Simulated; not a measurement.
# Lu2Zn2, PBEsol: a self-consistent calculation at fixed positions

Program: an electronic-structure code (development build), plane waves with its own PAW datasets. The cell is strained, with displaced atoms. It was generated, and needn't be a real material.

## Input

Lengths are in Å, energies in eV and positions fractional. Keys for the starting density, mixing and convergence are left out.

```yaml
crystal:
  lattice:
    - [7.05167, 0.026227, -0.022272]
    - [0.013113, 3.500038, -0.001213]
    - [-0.011136, -0.001213, 3.495532]
  atoms:
    - { symbol: Lu, position: [0.009641, 0.098858, 0.931352] }
    - { symbol: Lu, position: [0.482474, 0.955319, 0.007586] }
    - { symbol: Zn, position: [0.225441, 0.477863, 0.508633] }
    - { symbol: Zn, position: [0.745962, 0.453388, 0.479126] }
kpoints:
  mp_grid: { grid: [3, 5, 5], shift: [0.0, 0.0, 0.5] }
magnetization:
  spin_polarized: false
scf:
  occupations: { method: fermi_dirac }
  lower_state_search: "off"
hamiltonian:
  pseudopotentials: { kind: paw }
  xc: pbesol
basis:
  ecutwfc: 420
```

## Result

- Free energy: -35785.4537 eV per cell, -8946.3634 eV per atom (its zero depends on the PAW datasets)
- Energy extrapolated to zero smearing: -35785.4088 eV per cell
- Valence electrons: 74
- k-points at the start of the run: 38
- Spin: not polarised

Electrons near each atom are the smooth valence density's integral over a sphere (radii in Å: Lu 1.40, Zn 1.40). The spheres may overlap, only waves up to 11 Å⁻¹ are summed, and the values aren't ionic charges.

| Atom | Electrons |
|---|---|
| Lu 1 | 22.94 |
| Lu 2 | 22.78 |
| Zn 3 | 11.41 |
| Zn 4 | 11.24 |

Long-wave Fourier components of the smooth valence density, as its integral over the cell times exp(-iG·r), in electrons:

| h k l | d, Å | Re | Im |
|---|---|---|---|
| 1 0 0 | 7.051 | 1.56 | -3.79 |
| 2 0 0 | 3.526 | 18.8 | -1.46 |
| 0 1 0 | 3.500 | 15.1 | -9.67 |
| 0 0 1 | 3.495 | 17.2 | 6.22 |
| 1 1 0 | 3.144 | -2.39 | -17.8 |
| 1 0 -1 | 3.140 | -4.60 | -11.2 |
| 1 -1 0 | 3.126 | -4.83 | 12.6 |
| 1 0 1 | 3.124 | -0.66 | 5.33 |
| 2 1 0 | 2.493 | 38.3 | 2.82 |
| 2 0 -1 | 2.490 | 41.9 | -1.87 |
| 2 -1 0 | 2.475 | 42.9 | 5.79 |
| 2 0 1 | 2.474 | 43.7 | 10.4 |
| 0 1 -1 | 2.474 | 36.4 | -5.55 |
| 0 1 1 | 2.472 | 43.7 | 4.34 |

This state isn't known to be the ground state.
